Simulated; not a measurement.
# Ti2P4, PBE with spin-orbit coupling: a self-consistent calculation at fixed positions

Program: an electronic-structure code (development build), plane waves with its own PAW datasets. The cell is a known structure type with other elements put in, at an estimated volume. It was generated, and needn't be a real material.

## Input

Lengths are in Å, energies in eV and positions fractional. Keys for the starting density, mixing and convergence are left out.

```yaml
crystal:
  lattice:
    - [5.085982, 0.0, 0.0]
    - [0.0, 5.855901, 0.0]
    - [0.0, 0.0, 2.853553]
  atoms:
    - { symbol: Ti, position: [0.0, 0.0, 0.0], spin: 1, spin_axis: [0.0, 0.0, 1.0] }
    - { symbol: Ti, position: [0.5, 0.5, 0.5], spin: 1, spin_axis: [0.0, 0.0, 1.0] }
    - { symbol: P, position: [0.1617, 0.3727, 0.0] }
    - { symbol: P, position: [0.8383, 0.6273, 0.0] }
    - { symbol: P, position: [0.6617, 0.1273, 0.5] }
    - { symbol: P, position: [0.3383, 0.8727, 0.5] }
kpoints:
  mp_grid: { grid: [4, 3, 6], shift: [0.5, 0.0, 0.5] }
magnetization:
  noncollinear: true
  spin_orbit: true
scf:
  occupations: { method: fermi_dirac }
hamiltonian:
  pseudopotentials: { kind: paw_fr }
  xc: pbe
basis:
  ecutwfc: 420
```

## Result

- Free energy: -8022.8117 eV per cell, -1337.1353 eV per atom (its zero depends on the PAW datasets)
- Energy extrapolated to zero smearing: -8022.7100 eV per cell
- Valence electrons: 44
- k-points at the start of the run: 12
- Spin: spinor wavefunctions, with every site's spin moment under 0.01 μB

Electrons near each atom are the smooth valence density's integral over a sphere (radii in Å: Ti 1.40, P 1.39). The spheres may overlap, only waves up to 11 Å⁻¹ are summed, and the values aren't ionic charges.

| Atom | Electrons |
|---|---|
| Ti 1 | 11.71 |
| Ti 2 | 11.71 |
| P 3 | 4.96 |
| P 4 | 4.96 |
| P 5 | 4.96 |
| P 6 | 4.96 |

Long-wave Fourier components of the smooth valence density, as its integral over the cell times exp(-iG·r), in electrons:

| h k l | d, Å | Re | Im |
|---|---|---|---|
| 1 1 0 | 3.840 | 13.5 | 0.00 |
| 1 -1 0 | 3.840 | 13.5 | 0.00 |
| 0 2 0 | 2.928 | 14.2 | 0.00 |
| 0 1 1 | 2.565 | 9.43 | 0.00 |
| 0 1 -1 | 2.565 | 9.43 | 0.00 |
| 2 0 0 | 2.543 | 10.5 | 0.00 |
| 1 2 0 | 2.538 | 4.03 | 0.00 |
| 1 -2 0 | 2.538 | -4.03 | 0.00 |
| 1 0 1 | 2.489 | 14.6 | 0.00 |
| 1 0 -1 | 2.489 | 14.6 | 0.00 |
| 2 1 0 | 2.333 | -2.19 | 0.00 |
| 2 -1 0 | 2.333 | 2.19 | 0.00 |
| 1 1 1 | 2.290 | -1.88 | 0.00 |
| 1 1 -1 | 2.290 | -1.88 | 0.00 |

This state isn't known to be the ground state.
